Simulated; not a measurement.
# Co2P2S2, a composed functional: a self-consistent calculation at fixed positions

Program: an electronic-structure code (development build), plane waves with its own PAW datasets. The cell is a known structure type with other elements put in, then strained and with its atoms displaced. It was generated, and needn't be a real material.

## Input

Lengths are in Å, energies in eV and positions fractional. Keys for the starting density, mixing and convergence are left out.

```yaml
crystal:
  lattice:
    - [4.445855, -0.000921, -0.000248]
    - [-0.001106, 5.339025, 0.000509]
    - [-0.000183, 0.000314, 3.290537]
  atoms:
    - { symbol: Co, position: [0.297097, 0.995228, 0.004461], spin: 3.0 }
    - { symbol: Co, position: [0.722771, 0.48606, 0.525082], spin: 3.0 }
    - { symbol: P, position: [0.052234, 0.365618, 0.04351], spin: 0.0 }
    - { symbol: P, position: [0.937996, 0.871417, 0.463343], spin: 0.0 }
    - { symbol: S, position: [0.44227, 0.638527, 0.974871], spin: 0.0 }
    - { symbol: S, position: [0.544765, 0.131768, 0.506552], spin: 0.0 }
kpoints:
  mp_grid: { grid: [2, 2, 3], shift: [0, 0, 0] }
magnetization:
  spin_polarized: true
scf:
  occupations: { method: methfessel_paxton, width: 0.0544 }
hamiltonian:
  pseudopotentials: { kind: paw }
  xc: { preset: r2scan0, exx: 0.167 }
basis:
  ecutwfc: 500
```

## Result

The hybrid ran on the mesh above. Its free energy and density were then corrected to a 4×4×6 mesh, by adding the change that an r2SCAN run showed between the two meshes.

- Free energy: -13590.3340 eV per cell, -2265.0557 eV per atom (its zero depends on the PAW datasets)
- Valence electrons: 56
- k-points at the start of the run: 8
- Spin: collinear, with every site's spin moment under 0.01 μB

Electrons near each atom are the smooth valence density's integral over a sphere (radii in Å: Co 1.39, P 1.39, S 1.32). The spheres may overlap, only waves up to 11 Å⁻¹ are summed, and the values aren't ionic charges.

| Atom | Electrons |
|---|---|
| Co 1 | 17.95 |
| Co 2 | 17.77 |
| P 3 | 4.71 |
| P 4 | 4.67 |
| S 5 | 5.87 |
| S 6 | 5.96 |

Long-wave Fourier components of the smooth valence density, as its integral over the cell times exp(-iG·r), in electrons:

| h k l | d, Å | Re | Im |
|---|---|---|---|
| 0 1 0 | 5.339 | 0.28 | -0.83 |
| 1 0 0 | 4.446 | -8.65 | 0.29 |
| 1 -1 0 | 3.417 | -3.66 | -23.7 |
| 1 1 0 | 3.416 | 0.13 | -23.8 |
| 0 0 1 | 3.291 | 0.12 | 1.31 |
| 0 1 1 | 2.801 | 19.2 | 0.33 |
| 0 1 -1 | 2.801 | 19.4 | 5.11 |
| 0 2 0 | 2.670 | 22.9 | 1.27 |
| 1 0 -1 | 2.645 | 0.68 | -23.8 |
| 1 0 1 | 2.645 | -3.46 | -26.0 |
| 1 -1 -1 | 2.370 | -4.97 | 3.48 |
| 1 -1 1 | 2.370 | -2.27 | 3.83 |
| 1 1 1 | 2.370 | -3.16 | -2.51 |
| 1 1 -1 | 2.370 | -6.10 | -4.20 |

This state isn't known to be the ground state. A hybrid can settle in a wrong state on a partly filled d or f shell, so these values are doubtful.
